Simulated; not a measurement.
# Ta2H8Al2, a composed functional: a self-consistent calculation at fixed positions

Program: an electronic-structure code (development build), plane waves with its own PAW datasets. The cell is a known structure type with other elements put in, at an estimated volume. It was generated, and needn't be a real material.

## Input

Lengths are in Å, energies in eV and positions fractional. Keys for the starting density, mixing and convergence are left out.

```yaml
crystal:
  lattice:
    - [0.0, 4.864921, 0.0]
    - [4.864921, 0.0, 0.0]
    - [2.43246, 2.43246, -5.659203]
  atoms:
    - { symbol: Ta, position: [0.375, 0.125, 0.75] }
    - { symbol: Ta, position: [0.625, 0.875, 0.25] }
    - { symbol: H, position: [0.8952, 0.7999, 0.9182] }
    - { symbol: H, position: [0.2999, 0.1866, 0.4182] }
    - { symbol: H, position: [0.6866, 0.2819, 0.9182] }
    - { symbol: H, position: [0.7819, 0.3952, 0.4182] }
    - { symbol: H, position: [0.1048, 0.2001, 0.0818] }
    - { symbol: H, position: [0.7001, 0.8134, 0.5818] }
    - { symbol: H, position: [0.3134, 0.7181, 0.0818] }
    - { symbol: H, position: [0.2181, 0.6048, 0.5818] }
    - { symbol: Al, position: [0.875, 0.625, 0.75] }
    - { symbol: Al, position: [0.125, 0.375, 0.25] }
kpoints:
  mp_grid: { grid: [4, 4, 3], shift: [0.5, 0.5, 0.5] }
magnetization:
  spin_polarized: false
scf:
  occupations: { method: fermi_dirac, width: 0.0187 }
  lower_state_search: "off"
hamiltonian:
  pseudopotentials: { kind: paw }
  xc: { exchange: { rpw86: 0.22, rpbe: 0.78 }, correlation: pbe }
basis:
  ecutwfc: 420
```

## Result

- Free energy: -21119.6950 eV per cell, -1759.9746 eV per atom (its zero depends on the PAW datasets)
- Energy extrapolated to zero smearing: -21119.6889 eV per cell
- Valence electrons: 40
- k-points at the start of the run: 24
- Spin: not polarised

Electrons near each atom are the smooth valence density's integral over a sphere (radii in Å: Ta 1.40, H 0.66, Al 1.40). The spheres may overlap, only waves up to 11 Å⁻¹ are summed, and the values aren't ionic charges.

| Atom | Electrons |
|---|---|
| Ta 1 | 10.70 |
| Ta 2 | 10.70 |
| H 3 | 0.67 |
| H 4 | 0.67 |
| H 5 | 0.67 |
| H 6 | 0.67 |
| H 7 | 0.67 |
| H 8 | 0.67 |
| H 9 | 0.67 |
| H 10 | 0.67 |
| Al 11 | 2.35 |
| Al 12 | 2.35 |

Long-wave Fourier components of the smooth valence density, as its integral over the cell times exp(-iG·r), in electrons:

| h k l | d, Å | Re | Im |
|---|---|---|---|
| 0 1 0 | 4.470 | 10.5 | 0.00 |
| 0 1 1 | 4.470 | 10.5 | 0.00 |
| 1 0 0 | 4.470 | -10.5 | 0.00 |
| 1 0 1 | 4.470 | 10.6 | 0.00 |
| 0 1 2 | 2.981 | -6.70 | 0.00 |
| 0 1 -1 | 2.981 | -6.70 | 0.00 |
| 1 0 2 | 2.981 | 6.71 | 0.00 |
| 1 0 -1 | 2.981 | -6.71 | 0.00 |
| 1 1 0 | 2.939 | -13.2 | 0.00 |
| 1 1 2 | 2.939 | 13.2 | 0.00 |
| 1 -1 1 | 2.939 | 13.3 | 0.00 |
| 1 -1 -1 | 2.939 | -13.3 | 0.00 |
| 0 0 2 | 2.830 | -9.98 | 0.00 |
| 0 2 1 | 2.433 | 8.27 | 0.00 |

This state isn't known to be the ground state.
